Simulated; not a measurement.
# F6MnNaCs2, PBE +U: a self-consistent calculation at fixed positions

Program: an electronic-structure code (development build), plane waves with its own PAW datasets. The cell is a crystal's, with a point defect. It was generated, and needn't be a real material.

## Input

Lengths are in Å, energies in eV and positions fractional. Keys for the starting density, mixing and convergence are left out.

```yaml
crystal:
  lattice:
    - [0.085565, 4.460654, 4.441254]
    - [4.633612, 0.030067, 4.496752]
    - [4.555266, 4.437806, 0.108413]
  atoms:
    - { symbol: F, position: [0.771743, 0.197089, 0.250552] }
    - { symbol: Mn, position: [0.209723, 0.754115, 0.260277], spin: -2.03 }
    - { symbol: F, position: [0.195837, 0.767838, 0.819122] }
    - { symbol: F, position: [0.786463, 0.225637, 0.769236] }
    - { symbol: F, position: [0.261107, 0.209757, 0.745154] }
    - { symbol: F, position: [0.758864, 0.784483, 0.234133] }
    - { symbol: Na, position: [0.533106, 0.480703, 0.468613] }
    - { symbol: F, position: [0.962715, 0.038657, 0.984052] }
    - { symbol: Cs, position: [0.226088, 0.293431, 0.260037] }
    - { symbol: Cs, position: [0.751961, 0.76291, 0.74752] }
kpoints:
  mp_grid: { grid: [4, 4, 4], shift: [0.0, 0.0, 0.5] }
magnetization:
  spin_polarized: true
scf:
  occupations: { method: fermi_dirac, width: 0.1041 }
  lower_state_search: "off"
hamiltonian:
  pseudopotentials: { kind: paw }
  xc: pbe
  hubbard:
    projectors: all-electron-ortho-atomic
    sites:
      - { species: Mn, l: d, u_eff: 4.51 }
      - { species: F, l: p, u_eff: 0.0 }
    v: [{ species: [Mn, F], l: [d, p], v: 1.37, r_cut: 2.789 }]
total_charge: 1
basis:
  ecutwfc: 420
```

## Result

- Free energy: -21575.6815 eV per cell, -2157.5681 eV per atom (its zero depends on the PAW datasets)
- Valence electrons: 83
- Spin: collinear
- Total spin moment of the cell: about -3.0 μB

Electrons near each atom are the smooth valence density's integral over a sphere (radii in Å: F 0.96, Mn 1.40, Na 1.40, Cs 1.40). The spheres may overlap, only waves up to 11 Å⁻¹ are summed, and the values aren't ionic charges. The spin moments are the program's own, from other spheres that don't overlap.

| Atom | Electrons | Spin moment, μB |
|---|---|---|
| F 1 | 6.58 | 0.24 |
| Mn 2 | 13.42 | -4.49 |
| F 3 | 6.55 | 0.28 |
| F 4 | 6.52 | 0.47 |
| F 5 | 6.57 | 0.19 |
| F 6 | 6.57 | 0.21 |
| Na 7 | 8.36 | -0.02 |
| F 8 | 6.39 | 0.83 |
| Cs 9 | 6.66 | -0.02 |
| Cs 10 | 6.66 | -0.02 |

Long-wave Fourier components of the smooth valence density, as its integral over the cell times exp(-iG·r), in electrons:

| h k l | d, Å | Re | Im |
|---|---|---|---|
| 1 1 1 | 5.242 | 7.69 | -6.36 |
| 0 1 0 | 5.194 | 4.50 | 4.20 |
| 1 0 0 | 5.112 | 7.08 | -2.35 |
| 0 0 1 | 5.075 | 1.33 | -7.47 |
| 0 1 1 | 4.549 | 22.2 | 5.04 |
| 1 0 1 | 4.434 | 10.7 | -0.13 |
| 1 1 0 | 4.412 | 21.1 | 5.91 |
| 1 2 1 | 3.227 | 13.8 | -1.55 |
| 1 1 2 | 3.177 | 3.58 | 6.03 |
| 1 -1 0 | 3.173 | 3.09 | 0.27 |
| 2 1 1 | 3.146 | 3.77 | 0.14 |
| 1 0 -1 | 3.111 | 12.5 | -0.45 |
| 0 1 -1 | 3.109 | 2.07 | -1.09 |
| 1 2 2 | 2.761 | -2.42 | -6.16 |

This state isn't known to be the ground state.
